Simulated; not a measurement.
# PrCl, r2SCAN: a self-consistent calculation at fixed positions

Program: an electronic-structure code (development build), plane waves with its own PAW datasets. The cell is a known structure type with other elements put in, at an estimated volume. It was generated, and needn't be a real material.

## Input

Lengths are in Å, energies in eV and positions fractional. Keys for the starting density, mixing and convergence are left out.

```yaml
crystal:
  lattice:
    - [0.0, 3.02154733, 3.02154733]
    - [3.02154733, 0.0, 3.02154733]
    - [3.02154733, 3.02154733, 0.0]
  atoms:
    - { symbol: Pr, position: [0.5, 0.5, 0.5] }
    - { symbol: Cl, position: [0.0, 0.0, 0.0] }
kpoints:
  mp_grid: { grid: [5, 5, 5], shift: [0.0, 0.0, 0.0] }
magnetization:
  spin_polarized: false
scf:
  occupations: { method: cold, width: 0.1188 }
hamiltonian:
  pseudopotentials: { kind: paw }
  xc: r2scan
basis:
  ecutwfc: 500
```

## Result

- Free energy: -8033.8384 eV per cell, -4016.9192 eV per atom (its zero depends on the PAW datasets)
- Energy extrapolated to zero smearing: -8033.8243 eV per cell
- Valence electrons: 20
- k-points at the start of the run: 63 (the crystal's symmetry wasn't imposed)
- Spin: not polarised

Electrons near each atom are the smooth valence density's integral over a sphere (radii in Å: Pr 1.40, Cl 1.28). The spheres may overlap, only waves up to 11 Å⁻¹ are summed, and the values aren't ionic charges.

| Atom | Electrons |
|---|---|
| Pr 1 | 10.44 |
| Cl 2 | 6.28 |

Long-wave Fourier components of the smooth valence density, as its integral over the cell times exp(-iG·r), in electrons:

| h k l | d, Å | Re | Im |
|---|---|---|---|
| 0 1 0 | 3.489 | -2.66 | 0.00 |
| 1 0 0 | 3.489 | -2.61 | 0.00 |
| 0 0 1 | 3.489 | -2.61 | 0.00 |
| 1 1 1 | 3.489 | -2.61 | 0.00 |
| 0 1 1 | 3.022 | 9.16 | 0.00 |
| 1 0 1 | 3.022 | 9.16 | 0.00 |
| 1 1 0 | 3.022 | 9.16 | 0.00 |
| 0 1 -1 | 2.137 | 4.77 | 0.00 |
| 1 0 -1 | 2.137 | 4.78 | 0.00 |
| 1 1 2 | 2.137 | 4.78 | 0.00 |
| 1 2 1 | 2.137 | 4.77 | 0.00 |
| 1 -1 0 | 2.137 | 4.77 | 0.00 |
| 2 1 1 | 2.137 | 4.78 | 0.00 |
| 0 1 2 | 1.822 | -0.92 | 0.00 |

This state isn't known to be the ground state.
